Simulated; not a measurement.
# SmAs, PBE: a self-consistent calculation at fixed positions

Program: an electronic-structure code (development build), plane waves with its own PAW datasets. The cell is a slab in vacuum. It was generated, and needn't be a real material.

## Input

Lengths are in Å, energies in eV and positions fractional. Keys for the starting density, mixing and convergence are left out.

```yaml
crystal:
  lattice:
    - [4.312633, 0.0, 0.0]
    - [2.145535, 3.722228, 0.0]
    - [0.0, 0.0, 18.68667075]
  atoms:
    - { symbol: Sm, position: [0.127635, 0.031645, 0.45486968] }
    - { symbol: As, position: [0.766645, 0.77507, 0.54513032] }
kpoints:
  mp_grid: { grid: [5, 5, 1], shift: [0.5, 0.5, 0.0] }
magnetization:
  spin_polarized: false
scf:
  occupations: { method: fermi_dirac }
  lower_state_search: "off"
hamiltonian:
  pseudopotentials: { kind: paw }
  xc: pbe
efield:
  axis: 3
  dipole_correction: true
basis:
  ecutwfc: 420
```

## Result

- Free energy: -13095.8332 eV per cell, -6547.9166 eV per atom (its zero depends on the PAW datasets)
- Energy extrapolated to zero smearing: -13095.4072 eV per cell
- Valence electrons: 31
- k-points at the start of the run: 13
- Spin: not polarised

Electrons near each atom are the smooth valence density's integral over a sphere (radii in Å: Sm 1.40, As 1.40). The spheres may overlap, only waves up to 11 Å⁻¹ are summed, and the values aren't ionic charges.

| Atom | Electrons |
|---|---|
| Sm 1 | 13.64 |
| As 2 | 13.83 |

Long-wave Fourier components of the smooth valence density, as its integral over the cell times exp(-iG·r), in electrons:

| h k l | d, Å | Re | Im |
|---|---|---|---|
| 0 0 1 | 18.687 | -29.3 | -0.15 |
| 0 0 2 | 9.343 | 24.6 | 0.11 |
| 0 0 3 | 6.229 | -17.9 | 0.14 |
| 0 0 4 | 4.672 | 10.6 | -0.48 |
| 0 0 5 | 3.737 | -3.55 | 0.83 |
| 1 0 0 | 3.736 | 8.36 | 3.98 |
| 1 1 0 | 3.727 | -5.49 | -5.69 |
| 0 1 0 | 3.722 | 11.9 | 9.27 |
| 1 0 1 | 3.664 | -13.0 | -5.46 |
| 1 0 -1 | 3.664 | -2.83 | -2.15 |
| 1 1 1 | 3.655 | 2.04 | 0.90 |
| 1 1 -1 | 3.655 | 8.42 | 9.88 |
| 0 1 1 | 3.651 | -14.9 | -11.1 |
| 0 1 -1 | 3.651 | -7.67 | -6.54 |

This state isn't known to be the ground state.
